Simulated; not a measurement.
# Br4Se4, r2SCAN: a self-consistent calculation at fixed positions

Program: an electronic-structure code (development build), plane waves with its own PAW datasets. The cell is a known structure type with other elements put in, at an estimated volume, with no exact symmetry. It was generated, and needn't be a real material.

## Input

Lengths are in Å, energies in eV and positions fractional. Keys for the starting density, mixing and convergence are left out.

```yaml
crystal:
  lattice:
    - [-14.02117383, 0.01749152, 0.01721048]
    - [0.00094514, -3.34907017, 2.65193059]
    - [-0.00743907, 3.3485621, 2.6512845]
  atoms:
    - { symbol: Br, position: [0.828229, 0.942782, 0.054696] }
    - { symbol: Br, position: [0.168451, 0.06183, 0.977518] }
    - { symbol: Br, position: [0.672262, 0.434583, 0.536786] }
    - { symbol: Br, position: [0.325416, 0.556801, 0.461808] }
    - { symbol: Se, position: [0.956801, 0.18029, 0.446006] }
    - { symbol: Se, position: [0.054989, 0.457965, 0.18999] }
    - { symbol: Se, position: [0.557313, 0.682356, 0.93975] }
    - { symbol: Se, position: [0.450746, 0.956101, 0.722217] }
kpoints:
  mp_grid: { grid: [2, 4, 4], shift: [0.5, 0.5, 0.5] }
magnetization:
  spin_polarized: false
scf:
  occupations: { method: gaussian, width: 0.0122 }
  lower_state_search: "off"
hamiltonian:
  pseudopotentials: { kind: paw }
  xc: r2scan
basis:
  ecutwfc: 500
```

## Result

- Free energy: -33084.5354 eV per cell, -4135.5669 eV per atom (its zero depends on the PAW datasets)
- Energy extrapolated to zero smearing: -33084.5354 eV per cell
- Valence electrons: 92
- k-points at the start of the run: 16
- Spin: not polarised

Electrons near each atom are the smooth valence density's integral over a sphere (radii in Å: Br 1.40, Se 1.40). The spheres may overlap, only waves up to 11 Å⁻¹ are summed, and the values aren't ionic charges.

| Atom | Electrons |
|---|---|
| Br 1 | 5.97 |
| Br 2 | 6.05 |
| Br 3 | 6.01 |
| Br 4 | 5.97 |
| Se 5 | 14.91 |
| Se 6 | 14.99 |
| Se 7 | 14.96 |
| Se 8 | 14.91 |

Long-wave Fourier components of the smooth valence density, as its integral over the cell times exp(-iG·r), in electrons:

| h k l | d, Å | Re | Im |
|---|---|---|---|
| 1 0 0 | 14.021 | 0.49 | -0.33 |
| 2 0 0 | 7.011 | 33.5 | -3.09 |
| 3 0 0 | 4.674 | 1.61 | -0.78 |
| 0 1 0 | 4.158 | 0.14 | -0.12 |
| 0 0 1 | 4.157 | 2.18 | 0.25 |
| 1 0 1 | 3.990 | -8.91 | -31.3 |
| 1 1 0 | 3.987 | -6.54 | -27.5 |
| 1 -1 0 | 3.986 | -4.67 | 28.0 |
| 1 0 -1 | 3.982 | -7.52 | 31.2 |
| 2 0 1 | 3.581 | -5.30 | -15.6 |
| 2 1 0 | 3.577 | 5.66 | 18.7 |
| 2 -1 0 | 3.576 | -2.97 | 20.3 |
| 2 0 -1 | 3.570 | 6.71 | -18.4 |
| 4 0 0 | 3.505 | 7.50 | -1.95 |

This state isn't known to be the ground state.
